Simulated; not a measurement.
# NbS2, PBE: a self-consistent calculation at fixed positions

Program: an electronic-structure code (development build), plane waves with its own PAW datasets. The cell is disordered. It was generated, and needn't be a real material.

## Input

Lengths are in Å, energies in eV and positions fractional. Keys for the starting density, mixing and convergence are left out.

```yaml
crystal:
  lattice:
    - [6.687362, -1.048289, 0.287775]
    - [0.019847, 6.212597, -0.810563]
    - [-0.134006, -0.628664, 5.453775]
  atoms:
    - { symbol: Nb, position: [0.894382, 0.765324, 0.44747] }
    - { symbol: S, position: [0.32129, 0.398911, 0.676545] }
    - { symbol: S, position: [0.45625, 0.003931, 0.060102] }
kpoints:
  mp_grid: { grid: [3, 3, 4], shift: [0.5, 0.0, 0.5] }
magnetization:
  spin_polarized: false
scf:
  occupations: { method: fermi_dirac }
  lower_state_search: "off"
hamiltonian:
  pseudopotentials: { kind: paw }
  xc: pbe
basis:
  ecutwfc: 420
```

## Result

- Free energy: -6343.7409 eV per cell, -2114.5803 eV per atom (its zero depends on the PAW datasets)
- Energy extrapolated to zero smearing: -6343.3977 eV per cell
- Valence electrons: 25
- k-points at the start of the run: 18
- Spin: not polarised

Electrons near each atom are the smooth valence density's integral over a sphere (radii in Å: Nb 1.40, S 1.32). The spheres may overlap, only waves up to 11 Å⁻¹ are summed, and the values aren't ionic charges.

| Atom | Electrons |
|---|---|
| Nb 1 | 10.79 |
| S 2 | 4.76 |
| S 3 | 4.76 |

Long-wave Fourier components of the smooth valence density, as the integral over the cell of the density times exp(-iG·r), in electrons:

| h k l | d, Å | Re | Im |
|---|---|---|---|
| 1 0 0 | 6.692 | 1.22 | 0.52 |
| 0 1 0 | 6.008 | 1.98 | 7.26 |
| 0 0 1 | 5.328 | -7.10 | -0.74 |
| 1 -1 0 | 4.852 | 6.21 | -6.04 |
| 0 1 -1 | 4.566 | -0.57 | -2.75 |
| 1 0 -1 | 4.173 | -13.7 | -2.16 |
| 1 1 0 | 4.168 | -9.19 | 10.3 |
| 1 0 1 | 4.164 | -4.77 | -6.82 |
| 1 -1 1 | 3.989 | -14.2 | 6.36 |
| 1 1 -1 | 3.587 | 2.37 | -10.5 |
| 0 1 1 | 3.583 | 7.84 | -10.5 |
| 2 0 0 | 3.346 | 2.49 | 11.1 |
| 1 -1 -1 | 3.287 | -5.28 | 2.05 |
| 2 -1 0 | 3.132 | 9.42 | -2.24 |

This state isn't known to be the ground state.
